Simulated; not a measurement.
# AuTmGa, a composed functional: a self-consistent calculation at fixed positions

Program: an electronic-structure code (development build), plane waves with its own PAW datasets. The cell is a known structure type with other elements put in, at an estimated volume. It was generated, and needn't be a real material.

## Input

Lengths are in Å, energies in eV and positions fractional. Keys for the starting density, mixing and convergence are left out.

```yaml
crystal:
  lattice:
    - [0.0, 3.18622591, 3.18622591]
    - [3.18622591, 0.0, 3.18622591]
    - [3.18622591, 3.18622591, 0.0]
  atoms:
    - { symbol: Au, position: [0.25, 0.25, 0.25], spin: 0.0 }
    - { symbol: Tm, position: [0.5, 0.5, 0.5], spin: 2.0 }
    - { symbol: Ga, position: [0.0, 0.0, 0.0], spin: 0.0 }
kpoints:
  mp_grid: { grid: [3, 3, 3], shift: [0, 0, 0] }
magnetization:
  spin_polarized: true
scf:
  occupations: { method: fermi_dirac }
hamiltonian:
  pseudopotentials: { kind: paw }
  xc:
    exchange: pbe
    correlation: pbe
    exx: [{ coeff: 0.219, omega: 0.475 }, { coeff: 0.055 }]
basis:
  ecutwfc: 420
```

## Result

The hybrid ran on the mesh above. Its free energy and density were then corrected to a 5×5×5 mesh, by adding the change that a PBE run showed between the two meshes.

- Free energy: -29846.4573 eV per cell, -9948.8191 eV per atom (its zero depends on the PAW datasets)
- Valence electrons: 55
- Spin: collinear
- Total spin moment of the cell: about 2.5 μB

Electrons near each atom are the smooth valence density's integral over a sphere (radii in Å: Au 1.40, Tm 1.40, Ga 1.40). The spheres may overlap, only waves up to 11 Å⁻¹ are summed, and the values aren't ionic charges. The spin moments are the program's own, from other spheres that don't overlap.

| Atom | Electrons | Spin moment, μB |
|---|---|---|
| Au 1 | 18.16 | 0.07 |
| Tm 2 | 20.83 | 2.09 |
| Ga 3 | 12.06 | 0.12 |

Long-wave Fourier components of the smooth valence density, as the integral over the cell of the density times exp(-iG·r), in electrons:

| h k l | d, Å | Re | Im |
|---|---|---|---|
| 0 0 1 | 3.679 | -7.24 | -13.7 |
| 0 1 0 | 3.679 | -7.24 | -13.7 |
| 1 0 0 | 3.679 | -7.24 | -13.7 |
| 1 1 1 | 3.679 | -7.24 | 13.7 |
| 0 1 1 | 3.186 | 13.2 | 0.00 |
| 1 0 1 | 3.186 | 13.1 | 0.00 |
| 1 1 0 | 3.186 | 13.1 | 0.00 |
| 0 1 -1 | 2.253 | 28.7 | 0.00 |
| 1 0 -1 | 2.253 | 28.7 | 0.00 |
| 1 1 2 | 2.253 | 28.7 | 0.00 |
| 1 2 1 | 2.253 | 28.7 | 0.00 |
| 1 -1 0 | 2.253 | 28.7 | 0.00 |
| 2 1 1 | 2.253 | 28.7 | 0.00 |
| 0 1 2 | 1.921 | -4.30 | 6.44 |

This state isn't known to be the ground state. The atoms' spin moments are those before the correction to the finer mesh. A hybrid can settle in a wrong state on a partly filled d or f shell, so these values are doubtful.
